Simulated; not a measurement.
# MnO2H2, a composed functional: a self-consistent calculation at fixed positions

Program: an electronic-structure code (development build), plane waves with its own PAW datasets. The cell is a known structure type with other elements put in, then strained and with its atoms displaced. It was generated, and needn't be a real material.

## Input

Lengths are in Å, energies in eV and positions fractional. Keys for the starting density, mixing and convergence are left out.

```yaml
crystal:
  lattice:
    - [1.468869, 2.638724, 0.042088]
    - [-1.598819, 2.713751, 0.034375]
    - [0.0117, 0.066964, 4.732046]
  atoms:
    - { symbol: Mn, position: [0.949044, 0.989564, 0.990664], spin: 4.5 }
    - { symbol: O, position: [0.332245, 0.338624, 0.236028] }
    - { symbol: O, position: [0.702631, 0.62821, 0.777815] }
    - { symbol: H, position: [0.330022, 0.304858, 0.441827] }
    - { symbol: H, position: [0.674698, 0.67181, 0.577203] }
kpoints:
  mp_grid: { grid: [4, 4, 2], shift: [0, 0, 0] }
magnetization:
  spin_polarized: true
scf:
  occupations: { method: fermi_dirac, width: 0.0394 }
hamiltonian:
  pseudopotentials: { kind: paw }
  xc:
    exchange: pbe
    correlation: pbe
    exx: { coeff: 0.41, omega: 0.161 }
basis:
  ecutwfc: 420
```

## Result

The hybrid ran on the mesh above. Its free energy and density were then corrected to a 7×7×4 mesh, by adding the change that a PBE run showed between the two meshes.

- Free energy: -5065.9437 eV per cell, -1013.1887 eV per atom (its zero depends on the PAW datasets)
- Valence electrons: 29
- k-points at the start of the run: 20
- Spin: collinear
- Total spin moment of the cell: about 5.0 μB

Electrons near each atom are the smooth valence density's integral over a sphere (radii in Å: Mn 1.40, O 0.95, H 0.66). The spheres may overlap, only waves up to 11 Å⁻¹ are summed, and the values aren't ionic charges. The spin moments are the program's own, from other spheres that don't overlap.

| Atom | Electrons | Spin moment, μB |
|---|---|---|
| Mn 1 | 14.70 | 4.07 |
| O 2 | 5.96 | 0.05 |
| O 3 | 6.02 | 0.05 |
| H 4 | 1.04 | 0.01 |
| H 5 | 1.09 | 0.01 |

Long-wave Fourier components of the smooth valence density, as its integral over the cell times exp(-iG·r), in electrons:

| h k l | d, Å | Re | Im |
|---|---|---|---|
| 0 0 1 | 4.731 | 12.7 | 0.71 |
| 0 1 0 | 2.717 | 4.19 | 0.08 |
| 1 1 0 | 2.673 | 4.38 | 3.62 |
| 1 0 0 | 2.605 | 5.39 | 3.36 |
| 0 1 1 | 2.365 | 2.33 | 0.70 |
| 0 0 2 | 2.365 | 1.90 | 1.64 |
| 1 1 1 | 2.356 | 14.7 | 3.50 |
| 0 1 -1 | 2.347 | 14.7 | 0.93 |
| 1 0 1 | 2.300 | 1.15 | 4.29 |
| 1 1 -1 | 2.299 | 1.58 | 2.55 |
| 1 0 -1 | 2.264 | 15.1 | 1.83 |
| 1 1 2 | 1.797 | 9.04 | 3.03 |
| 0 1 2 | 1.792 | 9.02 | 1.26 |
| 0 1 -2 | 1.776 | 10.2 | 0.30 |

This state isn't known to be the ground state.
